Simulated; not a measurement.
# Th2TeN2, PBEsol with spin-orbit coupling: a self-consistent calculation at fixed positions

Program: an electronic-structure code (development build), plane waves with its own PAW datasets. The cell is a known structure type with other elements put in, at an estimated volume, with no exact symmetry. It was generated, and needn't be a real material.

## Input

Lengths are in Å, energies in eV and positions fractional. Keys for the starting density, mixing and convergence are left out.

```yaml
crystal:
  lattice:
    - [0.04918959, 4.03718651, 0.02001558]
    - [4.20028007, 0.04918959, -0.08321516]
    - [2.25699963, 2.01137504, -6.47675666]
  atoms:
    - { symbol: Th, position: [0.357783, 0.367789, 0.287689] }
    - { symbol: Th, position: [0.625425, 0.692939, 0.708674] }
    - { symbol: Te, position: [0.02594, 0.015516, 0.98604] }
    - { symbol: "N", position: [0.187336, 0.794009, 0.525076] }
    - { symbol: "N", position: [0.797993, 0.233711, 0.457161] }
kpoints:
  mp_grid: { grid: [5, 5, 3], shift: [0.5, 0.0, 0.5] }
magnetization:
  noncollinear: true
  spin_orbit: true
scf:
  occupations: { method: fermi_dirac }
hamiltonian:
  pseudopotentials: { kind: paw_fr }
  xc: pbesol
basis:
  ecutwfc: 420
```

## Result

- Free energy: -33923.7924 eV per cell, -6784.7585 eV per atom (its zero depends on the PAW datasets)
- Energy extrapolated to zero smearing: -33923.7870 eV per cell
- Valence electrons: 50
- k-points at the start of the run: 38
- Spin: spinor wavefunctions, with every site's spin moment under 0.01 μB

Electrons near each atom are the smooth valence density's integral over a sphere (radii in Å: Th 1.40, Te 1.40, N 1.02). The spheres may overlap, only waves up to 11 Å⁻¹ are summed, and the values aren't ionic charges.

| Atom | Electrons |
|---|---|
| Th 1 | 8.65 |
| Th 2 | 8.65 |
| Te 3 | 14.23 |
| N 4 | 4.85 |
| N 5 | 4.89 |

Long-wave Fourier components of the smooth valence density, as its integral over the cell times exp(-iG·r), in electrons:

| h k l | d, Å | Re | Im |
|---|---|---|---|
| 0 0 1 | 6.441 | 0.18 | 0.66 |
| 0 1 1 | 4.039 | -0.07 | 1.54 |
| 0 1 0 | 3.944 | 6.93 | -0.06 |
| 1 0 0 | 3.863 | 6.36 | -2.15 |
| 1 0 1 | 3.840 | 3.87 | -1.40 |
| 0 0 2 | 3.220 | 8.79 | 2.34 |
| 0 1 2 | 3.064 | 20.7 | -0.32 |
| 1 0 -1 | 2.957 | 11.9 | -2.00 |
| 1 1 1 | 2.945 | 9.63 | -2.65 |
| 0 1 -1 | 2.942 | 16.3 | -3.16 |
| 1 0 2 | 2.925 | 15.5 | 0.53 |
| 1 -1 0 | 2.875 | 10.0 | 0.32 |
| 1 1 2 | 2.700 | 13.3 | -0.14 |
| 1 -1 -1 | 2.660 | 12.5 | -1.01 |

This state isn't known to be the ground state.
